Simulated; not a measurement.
# Pt2F8, PBE: a self-consistent calculation at fixed positions

Program: an electronic-structure code (development build), plane waves with its own PAW datasets. The cell is disordered. It was generated, and needn't be a real material.

## Input

Lengths are in Å, energies in eV and positions fractional. Keys for the starting density, mixing and convergence are left out.

```yaml
crystal:
  lattice:
    - [4.107045, -0.40937, 0.107231]
    - [-0.507276, 5.536721, 0.019534]
    - [-0.409598, -0.018519, 6.023022]
  atoms:
    - { symbol: Pt, position: [0.475444, 0.085502, 0.870236] }
    - { symbol: Pt, position: [0.870833, 0.760731, 0.554065] }
    - { symbol: F, position: [0.17655, 0.215723, 0.452605] }
    - { symbol: F, position: [0.307164, 0.485106, 0.686179] }
    - { symbol: F, position: [0.664199, 0.335951, 0.335759] }
    - { symbol: F, position: [0.436124, 0.974806, 0.320919] }
    - { symbol: F, position: [0.98842, 0.071129, 0.153526] }
    - { symbol: F, position: [0.306002, 0.594601, 0.305832] }
    - { symbol: F, position: [0.080351, 0.679947, 0.014534] }
    - { symbol: F, position: [0.589617, 0.538325, 0.047873] }
kpoints:
  mp_grid: { grid: [5, 4, 3], shift: [0.0, 0.5, 0.0] }
magnetization:
  spin_polarized: false
scf:
  occupations: { method: fermi_dirac, width: 0.0899 }
  lower_state_search: "off"
hamiltonian:
  pseudopotentials: { kind: paw }
  xc: pbe
basis:
  ecutwfc: 420
```

## Result

- Free energy: -31483.6101 eV per cell, -3148.3610 eV per atom (its zero depends on the PAW datasets)
- Energy extrapolated to zero smearing: -31483.3010 eV per cell
- Valence electrons: 92
- k-points at the start of the run: 30
- Spin: not polarised

Electrons near each atom are the smooth valence density's integral over a sphere (radii in Å: Pt 1.40, F 0.96). The spheres may overlap, only waves up to 11 Å⁻¹ are summed, and the values aren't ionic charges.

| Atom | Electrons |
|---|---|
| Pt 1 | 16.13 |
| Pt 2 | 16.11 |
| F 3 | 6.39 |
| F 4 | 6.46 |
| F 5 | 6.40 |
| F 6 | 6.43 |
| F 7 | 6.44 |
| F 8 | 6.40 |
| F 9 | 6.40 |
| F 10 | 6.39 |

Long-wave Fourier components of the smooth valence density, as the integral over the cell of the density times exp(-iG·r), in electrons:

| h k l | d, Å | Re | Im |
|---|---|---|---|
| 0 0 1 | 6.032 | -4.65 | -5.12 |
| 0 1 0 | 5.459 | 3.34 | 4.07 |
| 1 0 0 | 4.051 | -7.84 | -5.62 |
| 0 1 -1 | 4.050 | 6.11 | -6.85 |
| 0 1 1 | 4.045 | 1.34 | -2.63 |
| 1 -1 0 | 3.595 | 4.22 | -12.2 |
| 1 0 -1 | 3.428 | -9.43 | 1.32 |
| 1 0 1 | 3.301 | -8.83 | -4.66 |
| 1 -1 -1 | 3.137 | -17.0 | -3.95 |
| 1 -1 1 | 3.041 | -7.93 | -2.89 |
| 0 0 2 | 3.016 | 6.22 | 6.36 |
| 1 1 0 | 2.993 | -5.74 | 13.5 |
| 0 2 0 | 2.730 | 4.17 | -17.1 |
| 1 1 -1 | 2.715 | 19.7 | 13.2 |

This state isn't known to be the ground state.
